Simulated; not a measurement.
# Ba2CuHO6, B3LYP: a self-consistent calculation at fixed positions

Program: an electronic-structure code (development build), plane waves with its own PAW datasets. The cell is a known structure type with other elements put in, then strained and with its atoms displaced. It was generated, and needn't be a real material.

## Input

Lengths are in Å, energies in eV and positions fractional. Keys for the starting density, mixing and convergence are left out.

```yaml
crystal:
  lattice:
    - [-0.022315, 5.6567, 0.012499]
    - [5.601022, -0.022315, 0.013327]
    - [2.779011, 2.807492, -4.298197]
  atoms:
    - { symbol: Ba, position: [0.724923, 0.238521, 0.498454] }
    - { symbol: Ba, position: [0.253813, 0.771209, 0.513018] }
    - { symbol: Cu, position: [0.012966, 0.997585, 0.019416] }
    - { symbol: H, position: [0.482733, 0.493535, 0.010809] }
    - { symbol: O, position: [0.210675, 0.26337, 0.033024] }
    - { symbol: O, position: [0.277237, 0.772529, 0.966332] }
    - { symbol: O, position: [0.763031, 0.744038, 0.007144] }
    - { symbol: O, position: [0.728138, 0.255147, 0.9842] }
    - { symbol: O, position: [0.270883, 0.271717, 0.454673] }
    - { symbol: O, position: [0.720343, 0.737394, 0.541972] }
kpoints:
  mp_grid: { grid: [2, 2, 3], shift: [0, 0, 0] }
magnetization:
  spin_polarized: false
scf:
  occupations: { method: fermi_dirac, width: 0.0265 }
hamiltonian:
  pseudopotentials: { kind: paw }
  xc: b3lyp
basis:
  ecutwfc: 420
```

## Result

The hybrid ran on the mesh above. Its free energy and density were then corrected to a 4×4×4 mesh, by adding the change that a BLYP run showed between the two meshes.

- Free energy: -21984.2892 eV per cell, -2198.4289 eV per atom (its zero depends on the PAW datasets)
- Valence electrons: 76
- k-points at the start of the run: 8
- Spin: not polarised

Electrons near each atom are the smooth valence density's integral over a sphere (radii in Å: Ba 1.40, Cu 1.40, H 0.66, O 0.95). The spheres may overlap, only waves up to 11 Å⁻¹ are summed, and the values aren't ionic charges.

| Atom | Electrons |
|---|---|
| Ba 1 | 7.37 |
| Ba 2 | 7.37 |
| Cu 3 | 18.73 |
| H 4 | 0.31 |
| O 5 | 5.47 |
| O 6 | 5.45 |
| O 7 | 5.40 |
| O 8 | 5.37 |
| O 9 | 5.40 |
| O 10 | 5.41 |

Long-wave Fourier components of the smooth valence density, as its integral over the cell times exp(-iG·r), in electrons:

| h k l | d, Å | Re | Im |
|---|---|---|---|
| 1 0 0 | 4.739 | 13.2 | -1.40 |
| 1 0 1 | 4.720 | 15.9 | -3.60 |
| 0 1 0 | 4.707 | 16.0 | 0.19 |
| 0 1 1 | 4.687 | 10.7 | -1.36 |
| 0 0 1 | 4.311 | 15.9 | -1.42 |
| 1 -1 0 | 3.996 | 15.9 | -1.60 |
| 1 1 1 | 3.964 | 16.1 | -1.63 |
| 1 -1 1 | 2.931 | 12.5 | -5.40 |
| 1 -1 -1 | 2.930 | 12.3 | 3.57 |
| 1 1 0 | 2.928 | 12.4 | -2.04 |
| 1 1 2 | 2.909 | 11.6 | -1.29 |
| 2 0 1 | 2.828 | 11.7 | -4.08 |
| 0 2 1 | 2.800 | 11.8 | -0.62 |
| 1 0 -1 | 2.567 | 16.8 | 1.10 |

This state isn't known to be the ground state.
